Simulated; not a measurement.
# SrFeO3, HSE06: a self-consistent calculation at fixed positions

Program: an electronic-structure code (development build), plane waves with its own PAW datasets. The cell is a known structure type with other elements put in, at an estimated volume. It was generated, and needn't be a real material.

## Input

Lengths are in Å, energies in eV and positions fractional. Keys for the starting density, mixing and convergence are left out.

```yaml
crystal:
  lattice:
    - [3.87739804, 0.0, 0.0]
    - [0.00980856, 3.87738796, 0.0]
    - [0.00980856, 0.00978941, 3.87736881]
  atoms:
    - { symbol: Sr, position: [0.0, 0.0, 0.0] }
    - { symbol: Fe, position: [0.487, 0.487, 0.487], spin: 4.0 }
    - { symbol: O, position: [0.5092, 0.5092, 0.0189] }
    - { symbol: O, position: [0.0189, 0.5092, 0.5092] }
    - { symbol: O, position: [0.5092, 0.0189, 0.5092] }
kpoints:
  mp_grid: { grid: [3, 3, 3], shift: [0, 0, 0] }
magnetization:
  spin_polarized: true
scf:
  occupations: { method: fermi_dirac }
hamiltonian:
  pseudopotentials: { kind: paw }
  xc: hse06
basis:
  ecutwfc: 420
```

## Result

The hybrid ran on the mesh above. Its free energy and density were then corrected to a 5×5×5 mesh, by adding the change that a PBE run showed between the two meshes.

- Free energy: -9730.0093 eV per cell, -1946.0019 eV per atom (its zero depends on the PAW datasets)
- Valence electrons: 44
- k-points at the start of the run: 6
- Spin: collinear
- Total spin moment of the cell: about 4.1 μB

Electrons near each atom are the smooth valence density's integral over a sphere (radii in Å: Sr 1.40, Fe 1.40, O 0.95). The spheres may overlap, only waves up to 11 Å⁻¹ are summed, and the values aren't ionic charges. The spin moments are the program's own, from other spheres that don't overlap.

| Atom | Electrons | Spin moment, μB |
|---|---|---|
| Sr 1 | 8.03 | 0.00 |
| Fe 2 | 16.63 | 3.39 |
| O 3 | 5.72 | 0.06 |
| O 4 | 5.72 | 0.06 |
| O 5 | 5.72 | 0.06 |

Long-wave Fourier components of the smooth valence density, as its integral over the cell times exp(-iG·r), in electrons:

| h k l | d, Å | Re | Im |
|---|---|---|---|
| 0 0 1 | 3.877 | -11.6 | -1.05 |
| 0 1 0 | 3.877 | -11.6 | -1.05 |
| 1 0 0 | 3.877 | -11.6 | -1.05 |
| 1 1 0 | 2.745 | 10.4 | 2.77 |
| 0 1 1 | 2.745 | 10.4 | 2.77 |
| 1 0 1 | 2.745 | 10.4 | 2.77 |
| 0 1 -1 | 2.738 | 10.4 | 0.00 |
| 1 0 -1 | 2.738 | 10.4 | 0.00 |
| 1 -1 0 | 2.738 | 10.4 | 0.00 |
| 1 1 1 | 2.244 | 4.32 | -4.73 |
| 1 1 -1 | 2.237 | 4.30 | -1.58 |
| 1 -1 1 | 2.237 | 4.30 | -1.58 |
| 1 -1 -1 | 2.237 | 4.30 | 1.58 |
| 0 0 2 | 1.939 | 18.6 | -0.05 |

This state isn't known to be the ground state. A hybrid can settle in a wrong state on a partly filled d or f shell, so these values are doubtful.
